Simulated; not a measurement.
# Ce2Ta2O8, r2SCAN: a self-consistent calculation at fixed positions

Program: an electronic-structure code (development build), plane waves with its own PAW datasets. The cell is a known structure type with other elements put in, at an estimated volume. It was generated, and needn't be a real material.

## Input

Lengths are in Å, energies in eV and positions fractional. Keys for the starting density, mixing and convergence are left out.

```yaml
crystal:
  lattice:
    - [5.261466, 0.0, 0.0]
    - [0.0, 5.612224, 0.0]
    - [-0.614649, 0.0, 5.419603]
  atoms:
    - { symbol: Ce, position: [0.5, 0.73345, 0.25] }
    - { symbol: Ce, position: [0.5, 0.26655, 0.75] }
    - { symbol: Ta, position: [0.0, 0.1945, 0.25] }
    - { symbol: Ta, position: [0.0, 0.8055, 0.75] }
    - { symbol: O, position: [0.2491, 0.4171, 0.3987] }
    - { symbol: O, position: [0.7509, 0.4171, 0.1013] }
    - { symbol: O, position: [0.7509, 0.5829, 0.6013] }
    - { symbol: O, position: [0.2491, 0.5829, 0.8987] }
    - { symbol: O, position: [0.2316, 0.0617, 0.0041] }
    - { symbol: O, position: [0.7684, 0.0617, 0.4959] }
    - { symbol: O, position: [0.7684, 0.9383, 0.9959] }
    - { symbol: O, position: [0.2316, 0.9383, 0.5041] }
kpoints:
  mp_grid: { grid: [4, 3, 4], shift: [0.5, 0.5, 0.5] }
magnetization:
  spin_polarized: false
scf:
  occupations: { method: fermi_dirac }
  lower_state_search: standard
hamiltonian:
  pseudopotentials: { kind: paw }
  xc: r2scan
basis:
  ecutwfc: 500
```

## Result

- Free energy: -37636.5631 eV per cell, -3136.3803 eV per atom (its zero depends on the PAW datasets)
- Energy extrapolated to zero smearing: -37636.3258 eV per cell
- Valence electrons: 98
- k-points at the start of the run: 16
- Spin: not polarised

Electrons near each atom are the smooth valence density's integral over a sphere (radii in Å: Ce 1.40, Ta 1.40, O 0.95). The spheres may overlap, only waves up to 11 Å⁻¹ are summed, and the values aren't ionic charges.

| Atom | Electrons |
|---|---|
| Ce 1 | 9.33 |
| Ce 2 | 9.33 |
| Ta 3 | 11.56 |
| Ta 4 | 11.56 |
| O 5 | 5.78 |
| O 6 | 5.78 |
| O 7 | 5.78 |
| O 8 | 5.78 |
| O 9 | 5.77 |
| O 10 | 5.77 |
| O 11 | 5.77 |
| O 12 | 5.77 |

Long-wave Fourier components of the smooth valence density, as the integral over the cell of the density times exp(-iG·r), in electrons:

| h k l | d, Å | Re | Im |
|---|---|---|---|
| 0 1 0 | 5.612 | 6.37 | 0.00 |
| 1 0 0 | 5.228 | 5.58 | 0.00 |
| 0 1 1 | 3.899 | -8.74 | 0.00 |
| 0 1 -1 | 3.899 | 8.74 | 0.00 |
| 1 1 0 | 3.825 | 8.85 | 0.00 |
| 1 -1 0 | 3.825 | 8.85 | 0.00 |
| 1 1 -1 | 3.254 | 24.0 | 0.00 |
| 1 -1 -1 | 3.254 | -24.0 | 0.00 |
| 1 1 1 | 3.010 | -20.8 | 0.00 |
| 1 -1 1 | 3.010 | 20.8 | 0.00 |
| 0 2 0 | 2.806 | 4.06 | 0.00 |
| 0 0 2 | 2.710 | 2.89 | 0.00 |
| 2 0 0 | 2.614 | -14.6 | 0.00 |
| 1 0 -2 | 2.525 | -16.4 | 0.00 |

This state isn't known to be the ground state. Spin polarisation was switched off, and a magnetic state may lie much lower.
